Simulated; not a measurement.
# TmH2, PBE: a self-consistent calculation at fixed positions

Program: an electronic-structure code (development build), plane waves with its own PAW datasets. The cell is strained, with displaced atoms. It was generated, and needn't be a real material.

## Input

Lengths are in Å, energies in eV and positions fractional. Keys for the starting density, mixing and convergence are left out.

```yaml
crystal:
  lattice:
    - [0.00358, 2.759486, 2.581299]
    - [2.637678, -0.037319, 2.622198]
    - [2.465724, 2.628431, 0.134635]
  atoms:
    - { symbol: Tm, position: [0.967, 0.007925, 0.012385] }
    - { symbol: H, position: [0.205807, 0.230996, 0.260092] }
    - { symbol: H, position: [0.690355, 0.760269, 0.739411] }
kpoints:
  mp_grid: { grid: [6, 6, 6], shift: [0.0, 0.0, 0.5] }
magnetization:
  spin_polarized: false
scf:
  occupations: { method: gaussian, width: 0.2687 }
  lower_state_search: "off"
hamiltonian:
  pseudopotentials: { kind: paw }
  xc: pbe
basis:
  ecutwfc: 420
```

## Result

- Free energy: -12944.7652 eV per cell, -4314.9217 eV per atom (its zero depends on the PAW datasets)
- Energy extrapolated to zero smearing: -12944.5759 eV per cell
- Valence electrons: 25
- k-points at the start of the run: 108
- Spin: not polarised

Electrons near each atom are the smooth valence density's integral over a sphere (radii in Å: Tm 1.40, H 0.66). The spheres may overlap, only waves up to 11 Å⁻¹ are summed, and the values aren't ionic charges.

| Atom | Electrons |
|---|---|
| Tm 1 | 20.95 |
| H 2 | 0.70 |
| H 3 | 0.70 |

Long-wave Fourier components of the smooth valence density, as its integral over the cell times exp(-iG·r), in electrons:

| h k l | d, Å | Re | Im |
|---|---|---|---|
| 0 1 0 | 3.093 | 16.2 | -0.79 |
| 1 1 1 | 3.038 | 15.9 | 1.29 |
| 1 0 0 | 3.018 | 15.4 | 3.24 |
| 0 0 1 | 2.828 | 15.1 | -1.18 |
| 1 0 1 | 2.707 | 13.3 | 1.44 |
| 0 1 1 | 2.541 | 12.7 | -1.86 |
| 1 1 0 | 2.529 | 12.7 | 1.74 |
| 1 -1 0 | 1.917 | 11.7 | 3.12 |
| 2 1 1 | 1.885 | 11.2 | 3.67 |
| 1 2 1 | 1.859 | 11.6 | 0.65 |
| 0 1 -1 | 1.813 | 11.3 | 0.31 |
| 1 1 2 | 1.795 | 11.1 | 0.30 |
| 1 0 -1 | 1.732 | 10.3 | 3.04 |
| 2 0 1 | 1.650 | 8.91 | 3.16 |

This state isn't known to be the ground state.
